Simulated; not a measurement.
# La2Be2As2O2, r2SCAN with spin-orbit coupling: a self-consistent calculation at fixed positions

Program: an electronic-structure code (development build), plane waves with its own PAW datasets. The cell is a known structure type with other elements put in, then strained and with its atoms displaced. It was generated, and needn't be a real material.

## Input

Lengths are in Å, energies in eV and positions fractional. Keys for the starting density, mixing and convergence are left out.

```yaml
crystal:
  lattice:
    - [4.013865, -0.028012, 0.017825]
    - [-0.028012, 4.00116, 0.014646]
    - [0.039637, 0.032567, 8.930879]
  atoms:
    - { symbol: La, position: [0.282993, 0.258457, 0.150616] }
    - { symbol: La, position: [0.739295, 0.742145, 0.866069] }
    - { symbol: Be, position: [0.793204, 0.21169, 0.504892] }
    - { symbol: Be, position: [0.220309, 0.706764, 0.517624] }
    - { symbol: As, position: [0.268685, 0.254985, 0.665307] }
    - { symbol: As, position: [0.744283, 0.732718, 0.349325] }
    - { symbol: O, position: [0.760681, 0.256796, 0.013669] }
    - { symbol: O, position: [0.253505, 0.721439, 0.02233] }
kpoints:
  mp_grid: { grid: [5, 5, 2], shift: [0.0, 0.5, 0.5] }
magnetization:
  noncollinear: true
  spin_orbit: true
scf:
  occupations: { method: fermi_dirac }
hamiltonian:
  pseudopotentials: { kind: paw_fr }
  xc: r2scan
basis:
  ecutwfc: 500
```

## Result

- Free energy: -23558.8881 eV per cell, -2944.8610 eV per atom (its zero depends on the PAW datasets)
- Energy extrapolated to zero smearing: -23558.8880 eV per cell
- Valence electrons: 68
- k-points at the start of the run: 25
- Spin: spinor wavefunctions, with every site's spin moment under 0.01 μB

Electrons near each atom are the smooth valence density's integral over a sphere (radii in Å: La 1.40, Be 1.31, As 1.40, O 0.95). The spheres may overlap, only waves up to 11 Å⁻¹ are summed, and the values aren't ionic charges.

| Atom | Electrons |
|---|---|
| La 1 | 8.35 |
| La 2 | 8.20 |
| Be 3 | 1.65 |
| Be 4 | 1.70 |
| As 5 | 14.26 |
| As 6 | 14.20 |
| O 7 | 5.76 |
| O 8 | 5.77 |

Long-wave Fourier components of the smooth valence density, as its integral over the cell times exp(-iG·r), in electrons:

| h k l | d, Å | Re | Im |
|---|---|---|---|
| 0 0 1 | 8.930 | 4.66 | -1.04 |
| 0 0 2 | 4.465 | -0.06 | -1.55 |
| 1 0 0 | 4.013 | -2.78 | 0.12 |
| 0 1 0 | 4.001 | -3.48 | -0.19 |
| 1 0 1 | 3.673 | 10.5 | -0.59 |
| 0 1 1 | 3.661 | 10.4 | 0.32 |
| 1 0 -1 | 3.649 | -10.7 | -0.23 |
| 0 1 -1 | 3.641 | -11.5 | -1.39 |
| 1 0 2 | 2.998 | -25.3 | 3.77 |
| 0 1 2 | 2.991 | -26.0 | 1.91 |
| 0 0 3 | 2.977 | 20.2 | -4.45 |
| 1 0 -2 | 2.972 | 27.9 | 1.43 |
| 0 1 -2 | 2.969 | 25.0 | 2.81 |
| 1 -1 0 | 2.853 | 17.3 | -0.78 |

This state isn't known to be the ground state.
